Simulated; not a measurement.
# Ni6Mo2, r2SCAN: a self-consistent calculation at fixed positions

Program: an electronic-structure code (development build), plane waves with its own PAW datasets. The cell is strained, with displaced atoms. It was generated, and needn't be a real material.

## Input

Lengths are in Å, energies in eV and positions fractional. Keys for the starting density, mixing and convergence are left out.

```yaml
crystal:
  lattice:
    - [5.015984, 0.003101, -0.009535]
    - [0.002589, 4.238903, 0.000326]
    - [-0.008375, 0.000343, 4.465702]
  atoms:
    - { symbol: Ni, position: [0.230814, 0.995511, 0.169452] }
    - { symbol: Ni, position: [0.773209, 0.029167, 0.156855] }
    - { symbol: Ni, position: [0.751271, 0.479059, 0.872162] }
    - { symbol: Ni, position: [0.265323, 0.508329, 0.825086] }
    - { symbol: Ni, position: [0.023834, 0.501805, 0.311889] }
    - { symbol: Ni, position: [0.521449, 0.004985, 0.632853] }
    - { symbol: Mo, position: [0.981583, 0.015485, 0.66363] }
    - { symbol: Mo, position: [0.527902, 0.488626, 0.371271] }
kpoints:
  mp_grid: { grid: [4, 4, 4], shift: [0.0, 0.5, 0.0] }
magnetization:
  spin_polarized: false
scf:
  occupations: { method: fermi_dirac }
  lower_state_search: "off"
hamiltonian:
  pseudopotentials: { kind: paw }
  xc: r2scan
basis:
  ecutwfc: 500
```

## Result

- Free energy: -45006.4233 eV per cell, -5625.8029 eV per atom (its zero depends on the PAW datasets)
- Energy extrapolated to zero smearing: -45006.3153 eV per cell
- Valence electrons: 136
- k-points at the start of the run: 32
- Spin: not polarised

Electrons near each atom are the smooth valence density's integral over a sphere (radii in Å: Ni 1.38, Mo 1.40). The spheres may overlap, only waves up to 11 Å⁻¹ are summed, and the values aren't ionic charges.

| Atom | Electrons |
|---|---|
| Ni 1 | 17.99 |
| Ni 2 | 18.25 |
| Ni 3 | 18.19 |
| Ni 4 | 18.02 |
| Ni 5 | 18.11 |
| Ni 6 | 18.27 |
| Mo 7 | 12.88 |
| Mo 8 | 12.90 |

Long-wave Fourier components of the smooth valence density, as the integral over the cell of the density times exp(-iG·r), in electrons:

| h k l | d, Å | Re | Im |
|---|---|---|---|
| 1 0 0 | 5.016 | 2.94 | 3.00 |
| 0 0 1 | 4.466 | 5.20 | -3.06 |
| 0 1 0 | 4.239 | -0.14 | -5.65 |
| 1 0 -1 | 3.342 | 8.44 | 17.1 |
| 1 0 1 | 3.329 | 5.60 | -12.3 |
| 1 1 0 | 3.240 | -0.83 | 3.26 |
| 1 -1 0 | 3.236 | -12.5 | 3.32 |
| 0 1 1 | 3.075 | -4.60 | -11.3 |
| 0 1 -1 | 3.074 | -3.84 | 9.06 |
| 1 1 -1 | 2.625 | 13.8 | -5.25 |
| 1 -1 -1 | 2.623 | 9.36 | -5.03 |
| 1 1 1 | 2.619 | 7.04 | -3.34 |
| 1 -1 1 | 2.617 | 0.45 | -1.48 |
| 2 0 0 | 2.508 | -12.8 | -4.49 |

This state isn't known to be the ground state. Spin polarisation was switched off, and a magnetic state may lie much lower.
